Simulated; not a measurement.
# In2SbTe4, a composed functional: a self-consistent calculation at fixed positions

Program: an electronic-structure code (development build), plane waves with its own PAW datasets. The cell is a known structure type with other elements put in, at an estimated volume. It was generated, and needn't be a real material.

## Input

Lengths are in Å, energies in eV and positions fractional. Keys for the starting density, mixing and convergence are left out.

```yaml
crystal:
  lattice:
    - [0.0, 6.134858, 0.0]
    - [6.134858, 0.0, 0.0]
    - [3.067429, 3.067429, -6.133866]
  atoms:
    - { symbol: In, position: [0.75, 0.25, 0.5] }
    - { symbol: Sb, position: [0.0, 0.0, 0.0] }
    - { symbol: Te, position: [0.365, 0.405, 0.73] }
    - { symbol: Te, position: [0.595, 0.095, 0.27] }
    - { symbol: Te, position: [0.905, 0.865, 0.73] }
    - { symbol: Te, position: [0.135, 0.635, 0.27] }
    - { symbol: In, position: [0.5, 0.5, 0.0] }
kpoints:
  mp_grid: { grid: [2, 2, 2], shift: [0, 0, 0] }
magnetization:
  spin_polarized: false
scf:
  occupations: { method: fermi_dirac }
hamiltonian:
  pseudopotentials: { kind: paw }
  xc: { preset: r2scan0, exx: 0.088 }
basis:
  ecutwfc: 500
```

## Result

The hybrid ran on the mesh above. Its free energy and density were then corrected to a 4×4×3 mesh, by adding the change that an r2SCAN run showed between the two meshes.

- Free energy: -45701.2870 eV per cell, -6528.7553 eV per atom (its zero depends on the PAW datasets)
- Valence electrons: 105
- k-points at the start of the run: 4
- Spin: not polarised

Electrons near each atom are the smooth valence density's integral over a sphere (radii in Å: In 1.40, Sb 1.40, Te 1.40). The spheres may overlap, only waves up to 11 Å⁻¹ are summed, and the values aren't ionic charges.

| Atom | Electrons |
|---|---|
| In 1 | 11.52 |
| Sb 2 | 13.20 |
| Te 3 | 14.21 |
| Te 4 | 14.21 |
| Te 5 | 14.21 |
| Te 6 | 14.21 |
| In 7 | 11.54 |

Long-wave Fourier components of the smooth valence density, as its integral over the cell times exp(-iG·r), in electrons:

| h k l | d, Å | Re | Im |
|---|---|---|---|
| 0 0 1 | 6.134 | 5.85 | 0.00 |
| 0 1 0 | 5.487 | 1.68 | -5.61 |
| 0 1 1 | 5.487 | 1.68 | 5.61 |
| 1 0 0 | 5.487 | 1.68 | 5.61 |
| 1 0 1 | 5.487 | 1.67 | -5.61 |
| 1 1 1 | 4.338 | 10.4 | 0.00 |
| 1 -1 0 | 4.338 | 10.4 | 0.00 |
| 1 1 0 | 3.542 | 27.2 | 41.8 |
| 1 1 2 | 3.542 | 27.2 | -41.8 |
| 1 -1 1 | 3.542 | 27.2 | 41.8 |
| 1 -1 -1 | 3.542 | 27.2 | -41.8 |
| 0 1 2 | 3.403 | 1.42 | -11.1 |
| 0 1 -1 | 3.403 | 1.43 | 11.1 |
| 1 0 2 | 3.403 | 1.42 | 11.1 |

This state isn't known to be the ground state.
